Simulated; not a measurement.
# O8Nb2P2, PBE +U: a self-consistent calculation at fixed positions

Program: an electronic-structure code (development build), plane waves with its own PAW datasets. The cell is a known structure type with other elements put in, then strained and with its atoms displaced. It was generated, and needn't be a real material.

## Input

Lengths are in Å, energies in eV and positions fractional. Keys for the starting density, mixing and convergence are left out.

```yaml
crystal:
  lattice:
    - [-0.003337, 3.857752, 0.020745]
    - [6.426591, -1.934446, -0.028909]
    - [2.08199, -0.036223, -6.402676]
  atoms:
    - { symbol: O, position: [0.120246, 0.27263, 0.492266] }
    - { symbol: O, position: [0.847161, 0.726088, 0.518937] }
    - { symbol: O, position: [0.223222, 0.51597, 0.860303] }
    - { symbol: O, position: [0.729081, 0.484684, 0.143855] }
    - { symbol: Nb, position: [0.120164, 0.215044, 0.770939], spin: 1.0 }
    - { symbol: Nb, position: [0.899289, 0.787111, 0.238696], spin: 1.0 }
    - { symbol: O, position: [0.370965, 0.738975, 0.195661] }
    - { symbol: O, position: [0.641921, 0.270056, 0.78603] }
    - { symbol: O, position: [0.055614, 0.09207, 0.144346] }
    - { symbol: O, position: [0.957631, 0.888009, 0.858855] }
    - { symbol: P, position: [0.195579, 0.39741, 0.192446] }
    - { symbol: P, position: [0.826892, 0.613904, 0.808065] }
kpoints:
  mp_grid: { grid: [5, 3, 3], shift: [0.0, 0.5, 0.5] }
magnetization:
  spin_polarized: true
scf:
  occupations: { method: gaussian, width: 0.0253 }
hamiltonian:
  pseudopotentials: { kind: paw }
  xc: pbe
  hubbard:
    sites: [{ species: Nb, l: d, u_eff: 3.19 }]
    projectors: all-electron-ortho-atomic
basis:
  ecutwfc: 420
```

## Result

- Free energy: -15149.9827 eV per cell, -1262.4986 eV per atom (its zero depends on the PAW datasets)
- Energy extrapolated to zero smearing: -15149.9827 eV per cell
- Valence electrons: 84
- k-points at the start of the run: 23
- Spin: collinear, with every site's spin moment under 0.01 μB

Electrons near each atom are the smooth valence density's integral over a sphere (radii in Å: O 0.95, Nb 1.40, P 1.39). The spheres may overlap, only waves up to 11 Å⁻¹ are summed, and the values aren't ionic charges.

| Atom | Electrons |
|---|---|
| O 1 | 5.77 |
| O 2 | 5.80 |
| O 3 | 5.72 |
| O 4 | 5.69 |
| Nb 5 | 11.96 |
| Nb 6 | 12.09 |
| O 7 | 5.77 |
| O 8 | 5.78 |
| O 9 | 5.74 |
| O 10 | 5.72 |
| P 11 | 4.64 |
| P 12 | 5.13 |

Long-wave Fourier components of the smooth valence density, as its integral over the cell times exp(-iG·r), in electrons:

| h k l | d, Å | Re | Im |
|---|---|---|---|
| 0 0 1 | 6.396 | 10.9 | 0.38 |
| 0 1 0 | 6.104 | -5.85 | 0.77 |
| 0 1 1 | 5.323 | 17.6 | -0.09 |
| 0 1 -1 | 3.856 | -17.6 | 1.25 |
| 1 0 0 | 3.680 | 23.4 | -0.19 |
| 1 -1 0 | 3.676 | 21.6 | -1.19 |
| 1 -1 -1 | 3.341 | 1.36 | 0.26 |
| 1 0 1 | 3.312 | 2.92 | -0.61 |
| 0 1 2 | 3.285 | 0.10 | 0.13 |
| 0 0 2 | 3.198 | -19.0 | -0.60 |
| 0 2 1 | 3.165 | 14.8 | -1.37 |
| 1 0 -1 | 3.080 | -4.02 | -2.43 |
| 1 -1 1 | 3.053 | -4.47 | -1.55 |
| 0 2 0 | 3.052 | -17.5 | 0.86 |

This state isn't known to be the ground state.
